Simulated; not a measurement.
# FCO5, PBE: a self-consistent calculation at fixed positions

Program: an electronic-structure code (development build), plane waves with its own PAW datasets. The cell is a known structure type with other elements put in, then strained and with its atoms displaced. It was generated, and needn't be a real material.

## Input

Lengths are in Å, energies in eV and positions fractional. Keys for the starting density, mixing and convergence are left out.

```yaml
crystal:
  lattice:
    - [-0.004606, 0.010588, 3.994091]
    - [4.473914, -0.010648, -0.005187]
    - [2.22906, 4.287444, -1.988217]
  atoms:
    - { symbol: F, position: [0.001823, 0.004393, 0.00534] }
    - { symbol: C, position: [0.37996, 0.491868, 0.002678] }
    - { symbol: O, position: [0.808421, 0.200151, 0.613606] }
    - { symbol: O, position: [0.185376, 0.811614, 0.382345] }
    - { symbol: O, position: [0.499105, 0.262914, 0.007838] }
    - { symbol: O, position: [0.511529, 0.733927, 0.006593] }
    - { symbol: O, position: [0.067554, 0.508631, 0.993385] }
kpoints:
  mp_grid: { grid: [5, 5, 4], shift: [0.0, 0.0, 0.5] }
magnetization:
  spin_polarized: false
scf:
  occupations: { method: fermi_dirac }
  lower_state_search: "off"
hamiltonian:
  pseudopotentials: { kind: paw }
  xc: pbe
basis:
  ecutwfc: 420
```

## Result

- Free energy: -3873.8195 eV per cell, -553.4028 eV per atom (its zero depends on the PAW datasets)
- Energy extrapolated to zero smearing: -3873.6287 eV per cell
- Valence electrons: 41
- k-points at the start of the run: 50
- Spin: not polarised

Electrons near each atom are the smooth valence density's integral over a sphere (radii in Å: F 0.96, C 1.06, O 0.95). The spheres may overlap, only waves up to 11 Å⁻¹ are summed, and the values aren't ionic charges.

| Atom | Electrons |
|---|---|
| F 1 | 6.51 |
| C 2 | 7.37 |
| O 3 | 5.13 |
| O 4 | 5.16 |
| O 5 | 6.08 |
| O 6 | 5.87 |
| O 7 | 5.82 |

Long-wave Fourier components of the smooth valence density, as its integral over the cell times exp(-iG·r), in electrons:

| h k l | d, Å | Re | Im |
|---|---|---|---|
| 0 0 1 | 4.298 | 16.5 | -0.59 |
| 0 1 0 | 3.976 | 0.74 | -0.19 |
| 0 1 1 | 3.961 | 0.92 | -0.46 |
| 1 0 0 | 3.630 | 2.12 | -3.27 |
| 1 0 -1 | 3.615 | 1.65 | -3.79 |
| 1 -1 -1 | 2.983 | 12.2 | 3.68 |
| 1 1 0 | 2.976 | 11.4 | 3.14 |
| 1 -1 0 | 2.459 | -1.94 | 2.12 |
| 1 1 1 | 2.448 | -2.37 | 2.45 |
| 1 1 -1 | 2.446 | -2.66 | 3.24 |
| 1 -1 -2 | 2.442 | -1.89 | 2.95 |
| 0 1 -1 | 2.418 | -7.56 | 0.47 |
| 0 1 2 | 2.408 | -7.75 | -0.48 |
| 1 0 1 | 2.334 | -6.71 | -2.19 |

This state isn't known to be the ground state.
